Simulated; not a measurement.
# Rb4Pt6Se8, a composed functional: a self-consistent calculation at fixed positions

Program: an electronic-structure code (development build), plane waves with its own PAW datasets. The cell is a crystal's, with a point defect. It was generated, and needn't be a real material.

## Input

Lengths are in Å, energies in eV and positions fractional. Keys for the starting density, mixing and convergence are left out.

```yaml
crystal:
  lattice:
    - [-6.485472, -0.005683, 0.033935]
    - [3.20742, -0.019723, 6.680116]
    - [0.009641, 10.949259, -0.036783]
  atoms:
    - { symbol: Rb, position: [0.320269, 0.671872, 0.968745] }
    - { symbol: Rb, position: [0.820138, 0.700339, 0.485181] }
    - { symbol: Rb, position: [0.148026, 0.325681, 0.498448] }
    - { symbol: Rb, position: [0.65218, 0.288595, 0.011098] }
    - { symbol: Pt, position: [0.021342, 0.021229, 0.99829] }
    - { symbol: Pt, position: [0.497158, 0.003879, 0.507646] }
    - { symbol: Se, position: [0.144641, 0.263585, 0.175976] }
    - { symbol: Se, position: [0.641131, 0.286487, 0.681978] }
    - { symbol: Se, position: [0.096659, 0.233638, 0.823566] }
    - { symbol: Se, position: [0.646871, 0.202191, 0.334995] }
    - { symbol: Se, position: [0.388254, 0.794715, 0.324607] }
    - { symbol: Pt, position: [0.900699, 0.779148, 0.829472] }
    - { symbol: Se, position: [0.38811, 0.777925, 0.669961] }
    - { symbol: Se, position: [0.863751, 0.762236, 0.176087] }
    - { symbol: Pt, position: [0.26501, 0.031393, 0.756119] }
    - { symbol: Pt, position: [0.710698, 0.956139, 0.248806] }
    - { symbol: Pt, position: [0.23268, 0.020544, 0.237058] }
    - { symbol: Se, position: [0.712778, 0.020559, 0.756144] }
kpoints:
  mp_grid: { grid: [3, 3, 2], shift: [0.5, 0.0, 0.5] }
magnetization:
  spin_polarized: false
scf:
  occupations: { method: fermi_dirac }
  lower_state_search: "off"
hamiltonian:
  pseudopotentials: { kind: paw }
  xc: { exchange: { rpw86: 0.85, pbe: 0.15 }, correlation: pbe }
basis:
  ecutwfc: 420
```

## Result

- Free energy: -132713.6419 eV per cell, -7372.9801 eV per atom (its zero depends on the PAW datasets)
- Energy extrapolated to zero smearing: -132713.6180 eV per cell
- Valence electrons: 272
- k-points at the start of the run: 9
- Spin: not polarised

Electrons near each atom are the smooth valence density's integral over a sphere (radii in Å: Rb 1.40, Pt 1.40, Se 1.40). The spheres may overlap, only waves up to 11 Å⁻¹ are summed, and the values aren't ionic charges.

| Atom | Electrons |
|---|---|
| Rb 1 | 7.46 |
| Rb 2 | 7.44 |
| Rb 3 | 7.42 |
| Rb 4 | 7.46 |
| Pt 5 | 17.11 |
| Pt 6 | 17.22 |
| Se 7 | 15.33 |
| Se 8 | 15.13 |
| Se 9 | 15.40 |
| Se 10 | 15.49 |
| Se 11 | 15.74 |
| Pt 12 | 17.07 |
| Se 13 | 15.38 |
| Se 14 | 15.43 |
| Pt 15 | 17.23 |
| Pt 16 | 17.70 |
| Pt 17 | 17.25 |
| Se 18 | 15.32 |

Long-wave Fourier components of the smooth valence density, as the integral over the cell of the density times exp(-iG·r), in electrons:

| h k l | d, Å | Re | Im |
|---|---|---|---|
| 0 0 1 | 10.949 | 3.07 | 1.34 |
| 0 1 0 | 6.697 | 95.0 | -3.90 |
| 1 0 0 | 5.861 | -3.66 | 0.08 |
| 1 -1 0 | 5.813 | -2.28 | 1.32 |
| 0 1 -1 | 5.730 | -4.98 | 2.01 |
| 0 1 1 | 5.696 | 6.92 | -6.75 |
| 0 0 2 | 5.474 | -68.0 | 4.22 |
| 1 0 -1 | 5.177 | 51.2 | -6.18 |
| 1 0 1 | 5.158 | 54.9 | -4.36 |
| 1 -1 1 | 5.137 | 60.1 | -8.05 |
| 1 -1 -1 | 5.131 | 46.8 | 3.44 |
| 0 1 -2 | 4.253 | -36.3 | -7.25 |
| 0 1 2 | 4.225 | -41.4 | 7.25 |
| 1 0 -2 | 4.010 | 7.29 | -7.61 |

This state isn't known to be the ground state.
